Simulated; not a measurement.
# Ga2SiCr3Ho3, r2SCAN: a self-consistent calculation at fixed positions

Program: an electronic-structure code (development build), plane waves with its own PAW datasets. The cell is a known structure type with other elements put in, at an estimated volume. It was generated, and needn't be a real material.

## Input

Lengths are in Å, energies in eV and positions fractional. Keys for the starting density, mixing and convergence are left out.

```yaml
crystal:
  lattice:
    - [3.40755399, 5.90205607, 0.0]
    - [-3.40755399, 5.90205607, 0.0]
    - [0.0, 0.0, 4.16031743]
  atoms:
    - { symbol: Ga, position: [0.3333, 0.3334, 0.0] }
    - { symbol: Ga, position: [0.6667, 0.6666, 0.0] }
    - { symbol: Si, position: [0.0, 0.0, 0.5] }
    - { symbol: Cr, position: [0.237, 0.763, 0.0], spin: 3.0 }
    - { symbol: Cr, position: [0.763, 0.0, 0.0], spin: -3.0 }
    - { symbol: Cr, position: [0.0, 0.237, 0.0], spin: 3.0 }
    - { symbol: Ho, position: [0.567, 0.433, 0.5], spin: -4.0 }
    - { symbol: Ho, position: [0.433, 0.0, 0.5], spin: 4.0 }
    - { symbol: Ho, position: [0.0, 0.567, 0.5], spin: -4.0 }
kpoints:
  mp_grid: { grid: [3, 3, 4], shift: [0.0, 0.0, 0.5] }
magnetization:
  spin_polarized: true
scf:
  occupations: { method: fermi_dirac }
hamiltonian:
  pseudopotentials: { kind: paw }
  xc: r2scan
basis:
  ecutwfc: 500
```

## Result

- Free energy: -52366.8856 eV per cell, -5818.5428 eV per atom (its zero depends on the PAW datasets)
- Energy extrapolated to zero smearing: -52366.8067 eV per cell
- Valence electrons: 135
- k-points at the start of the run: 18 (the crystal's symmetry wasn't imposed)
- Spin: collinear
- Total spin moment of the cell: about -0.2 μB

Electrons near each atom are the smooth valence density's integral over a sphere (radii in Å: Ga 1.40, Si 1.40, Cr 1.40, Ho 1.40). The spheres may overlap, only waves up to 11 Å⁻¹ are summed, and the values aren't ionic charges. The spin moments are the program's own, from other spheres that don't overlap.

| Atom | Electrons | Spin moment, μB |
|---|---|---|
| Ga 1 | 12.40 | -0.05 |
| Ga 2 | 12.40 | -0.05 |
| Si 3 | 3.51 | -0.06 |
| Cr 4 | 13.26 | 3.42 |
| Cr 5 | 13.26 | -3.42 |
| Cr 6 | 13.26 | 3.42 |
| Ho 7 | 18.86 | -3.97 |
| Ho 8 | 18.87 | 4.01 |
| Ho 9 | 18.86 | -3.97 |

Long-wave Fourier components of the smooth valence density, as its integral over the cell times exp(-iG·r), in electrons:

| h k l | d, Å | Re | Im |
|---|---|---|---|
| 0 1 0 | 5.902 | -9.40 | 0.00 |
| 1 0 0 | 5.902 | -9.39 | 0.03 |
| 1 1 0 | 5.902 | -9.39 | 0.03 |
| 0 0 1 | 4.160 | 4.22 | 0.00 |
| 1 -1 0 | 3.408 | -4.08 | -4.16 |
| 1 2 0 | 3.408 | -4.08 | -4.16 |
| 2 1 0 | 3.408 | -4.01 | 4.21 |
| 0 1 1 | 3.400 | 12.5 | 0.00 |
| 0 1 -1 | 3.400 | 12.5 | 0.00 |
| 1 0 1 | 3.400 | 12.5 | 0.02 |
| 1 0 -1 | 3.400 | 12.5 | 0.02 |
| 1 1 1 | 3.400 | 12.5 | 0.02 |
| 1 1 -1 | 3.400 | 12.5 | 0.02 |
| 0 2 0 | 2.951 | 13.8 | 0.00 |

This state isn't known to be the ground state. An open f shell has many self-consistent states, and a run often ends in a higher one.
